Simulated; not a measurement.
# Mg2Se2, r2SCAN: a self-consistent calculation at fixed positions

Program: an electronic-structure code (development build), plane waves with its own PAW datasets. The cell is strained, with displaced atoms. It was generated, and needn't be a real material.

## Input

Lengths are in Å, energies in eV and positions fractional. Keys for the starting density, mixing and convergence are left out.

```yaml
crystal:
  lattice:
    - [-2.721697, -0.070461, 2.757095]
    - [2.716281, 0.051675, 2.751679]
    - [0.122136, 5.414698, -0.018787]
  atoms:
    - { symbol: Mg, position: [0.052789, 0.9589, 0.995153] }
    - { symbol: Mg, position: [0.463781, 0.534981, 0.531285] }
    - { symbol: Se, position: [0.995218, 0.014869, 0.523622] }
    - { symbol: Se, position: [0.522811, 0.485879, 0.031919] }
kpoints:
  mp_grid: { grid: [5, 5, 4], shift: [0.0, 0.0, 0.5] }
magnetization:
  spin_polarized: false
scf:
  occupations: { method: fermi_dirac }
  lower_state_search: "off"
hamiltonian:
  pseudopotentials: { kind: paw }
  xc: r2scan
basis:
  ecutwfc: 500
```

## Result

- Free energy: -14814.7326 eV per cell, -3703.6832 eV per atom (its zero depends on the PAW datasets)
- Energy extrapolated to zero smearing: -14814.7326 eV per cell
- Valence electrons: 52
- k-points at the start of the run: 50
- Spin: not polarised

Electrons near each atom are the smooth valence density's integral over a sphere (radii in Å: Mg 1.40, Se 1.40). The spheres may overlap, only waves up to 11 Å⁻¹ are summed, and the values aren't ionic charges.

| Atom | Electrons |
|---|---|
| Mg 1 | 8.90 |
| Mg 2 | 8.88 |
| Se 3 | 15.26 |
| Se 4 | 15.24 |

Long-wave Fourier components of the smooth valence density, as its integral over the cell times exp(-iG·r), in electrons:

| h k l | d, Å | Re | Im |
|---|---|---|---|
| 0 0 1 | 5.410 | 0.04 | 1.24 |
| 1 0 0 | 3.872 | -0.10 | -2.16 |
| 0 1 0 | 3.865 | -0.07 | 1.43 |
| 1 0 -1 | 3.205 | -9.37 | -2.30 |
| 0 1 1 | 3.186 | -8.92 | 3.18 |
| 0 1 -1 | 3.105 | -7.87 | -2.39 |
| 1 0 1 | 3.095 | -7.72 | 3.23 |
| 1 1 0 | 2.754 | 34.1 | -1.66 |
| 1 -1 0 | 2.717 | 31.7 | -1.92 |
| 0 0 2 | 2.705 | 32.0 | -9.09 |
| 1 -1 -1 | 2.473 | 0.43 | -10.5 |
| 1 1 -1 | 2.461 | 0.03 | -1.45 |
| 1 1 1 | 2.448 | 0.02 | 0.57 |
| 1 -1 1 | 2.385 | -1.61 | -8.53 |

This state isn't known to be the ground state.
